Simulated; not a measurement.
# Tm2N2Ge2, PBE0: a self-consistent calculation at fixed positions

Program: an electronic-structure code (development build), plane waves with its own PAW datasets. The cell is a known structure type with other elements put in, at an estimated volume. It was generated, and needn't be a real material.

## Input

Lengths are in Å, energies in eV and positions fractional. Keys for the starting density, mixing and convergence are left out.

```yaml
crystal:
  lattice:
    - [3.59398808, 0.0, 0.0]
    - [0.0, 3.59398808, 0.0]
    - [0.0, 0.0, 6.8772833]
  atoms:
    - { symbol: Tm, position: [0.5, 0.0, 0.155], spin: 2.0 }
    - { symbol: Tm, position: [0.0, 0.5, 0.845], spin: 2.0 }
    - { symbol: "N", position: [0.0, 0.0, 0.0], spin: 0.0 }
    - { symbol: "N", position: [0.5, 0.5, 0.0], spin: 0.0 }
    - { symbol: Ge, position: [0.5, 0.0, 0.631], spin: 0.0 }
    - { symbol: Ge, position: [0.0, 0.5, 0.369], spin: 0.0 }
kpoints:
  mp_grid: { grid: [5, 5, 3], shift: [0, 0, 0] }
magnetization:
  spin_polarized: true
scf:
  occupations: { method: fermi_dirac }
hamiltonian:
  pseudopotentials: { kind: paw }
  xc: pbe0
basis:
  ecutwfc: 420
```

## Result

- Free energy: -35176.7137 eV per cell, -5862.7856 eV per atom (its zero depends on the PAW datasets)
- Energy extrapolated to zero smearing: -35176.7054 eV per cell
- Valence electrons: 84
- k-points at the start of the run: 12
- Spin: collinear
- Total spin moment of the cell: about 2.9 μB

Electrons near each atom are the smooth valence density's integral over a sphere (radii in Å: Tm 1.40, N 1.02, Ge 1.40). The spheres may overlap, only waves up to 11 Å⁻¹ are summed, and the values aren't ionic charges. The spin moments are the program's own, from other spheres that don't overlap.

| Atom | Electrons | Spin moment, μB |
|---|---|---|
| Tm 1 | 21.55 | 1.93 |
| Tm 2 | 21.55 | 1.93 |
| N 3 | 5.06 | -0.47 |
| N 4 | 5.06 | -0.46 |
| Ge 5 | 12.72 | -0.04 |
| Ge 6 | 12.72 | -0.04 |

Long-wave Fourier components of the smooth valence density, as its integral over the cell times exp(-iG·r), in electrons:

| h k l | d, Å | Re | Im |
|---|---|---|---|
| 0 0 1 | 6.877 | 15.6 | 0.00 |
| 0 0 2 | 3.439 | -6.21 | 0.00 |
| 0 1 1 | 3.185 | 0.01 | -12.2 |
| 0 1 -1 | 3.185 | 0.00 | 12.2 |
| 1 0 1 | 3.185 | 0.00 | 12.2 |
| 1 0 -1 | 3.185 | 0.01 | -12.2 |
| 1 1 0 | 2.541 | -39.3 | 0.00 |
| 1 -1 0 | 2.541 | -39.3 | 0.00 |
| 0 1 2 | 2.485 | 0.00 | -42.7 |
| 0 1 -2 | 2.485 | 0.01 | 42.7 |
| 1 0 2 | 2.485 | 0.01 | 42.7 |
| 1 0 -2 | 2.485 | 0.00 | -42.7 |
| 1 1 1 | 2.384 | 1.77 | 0.01 |
| 1 1 -1 | 2.384 | 1.77 | 0.01 |

This state isn't known to be the ground state. A hybrid can settle in a wrong state on a partly filled d or f shell, so these values are doubtful.
